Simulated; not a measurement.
# NdIr3, PBE: a self-consistent calculation at fixed positions

Program: an electronic-structure code (development build), plane waves with its own PAW datasets. The cell matches entry 1537687 of the Crystallography Open Database, at 1.049 times its volume per atom.

## Input

Lengths are in Å, energies in eV and positions fractional. Keys for the starting density, mixing and convergence are left out.

```yaml
crystal:
  lattice:
    - [3.89812431, 0.0, 0.0]
    - [0.0, 3.89812431, 0.0]
    - [0.0, 0.0, 3.89812431]
  atoms:
    - { symbol: Nd, position: [0.0, 0.0, 0.0], spin: 3.0 }
    - { symbol: Ir, position: [0.0, 0.5, 0.5], spin: 1.0 }
    - { symbol: Ir, position: [0.5, 0.0, 0.5], spin: 1.0 }
    - { symbol: Ir, position: [0.5, 0.5, 0.0], spin: 1.0 }
kpoints:
  mp_grid: { grid: [5, 5, 5], shift: [0.0, 0.0, 0.0] }
magnetization:
  spin_polarized: true
scf:
  occupations: { method: methfessel_paxton, width: 0.0333 }
hamiltonian:
  pseudopotentials: { kind: paw }
  xc: pbe
basis:
  ecutwfc: 420
```

## Result

- Free energy: -43137.2091 eV per cell, -10784.3023 eV per atom (its zero depends on the PAW datasets)
- Energy extrapolated to zero smearing: -43137.2090 eV per cell
- Valence electrons: 65
- k-points at the start of the run: 63 (the crystal's symmetry wasn't imposed)
- Spin: collinear
- Total spin moment of the cell: about 2.0 μB

Electrons near each atom are the smooth valence density's integral over a sphere (radii in Å: Nd 1.40, Ir 1.40). The spheres may overlap, only waves up to 11 Å⁻¹ are summed, and the values aren't ionic charges. The spin moments are the program's own, from other spheres that don't overlap.

| Atom | Electrons | Spin moment, μB |
|---|---|---|
| Nd 1 | 12.33 | 2.42 |
| Ir 2 | 16.31 | -0.18 |
| Ir 3 | 16.31 | -0.18 |
| Ir 4 | 16.31 | -0.18 |

Long-wave Fourier components of the smooth valence density, as the integral over the cell of the density times exp(-iG·r), in electrons:

| h k l | d, Å | Re | Im |
|---|---|---|---|
| 0 0 1 | 3.898 | -3.46 | 0.00 |
| 0 1 0 | 3.898 | -3.46 | 0.00 |
| 1 0 0 | 3.898 | -3.46 | 0.00 |
| 0 1 1 | 2.756 | -3.29 | 0.00 |
| 0 1 -1 | 2.756 | -3.29 | 0.00 |
| 1 0 1 | 2.756 | -3.29 | 0.00 |
| 1 0 -1 | 2.756 | -3.29 | 0.00 |
| 1 1 0 | 2.756 | -3.29 | 0.00 |
| 1 -1 0 | 2.756 | -3.29 | 0.00 |
| 1 1 1 | 2.251 | 24.8 | 0.00 |
| 1 1 -1 | 2.251 | 24.8 | 0.00 |
| 1 -1 1 | 2.251 | 24.8 | 0.00 |
| 1 -1 -1 | 2.251 | 24.8 | 0.00 |
| 0 0 2 | 1.949 | 19.0 | 0.00 |

This state isn't known to be the ground state. An open f shell has many self-consistent states, and a run often ends in a higher one.
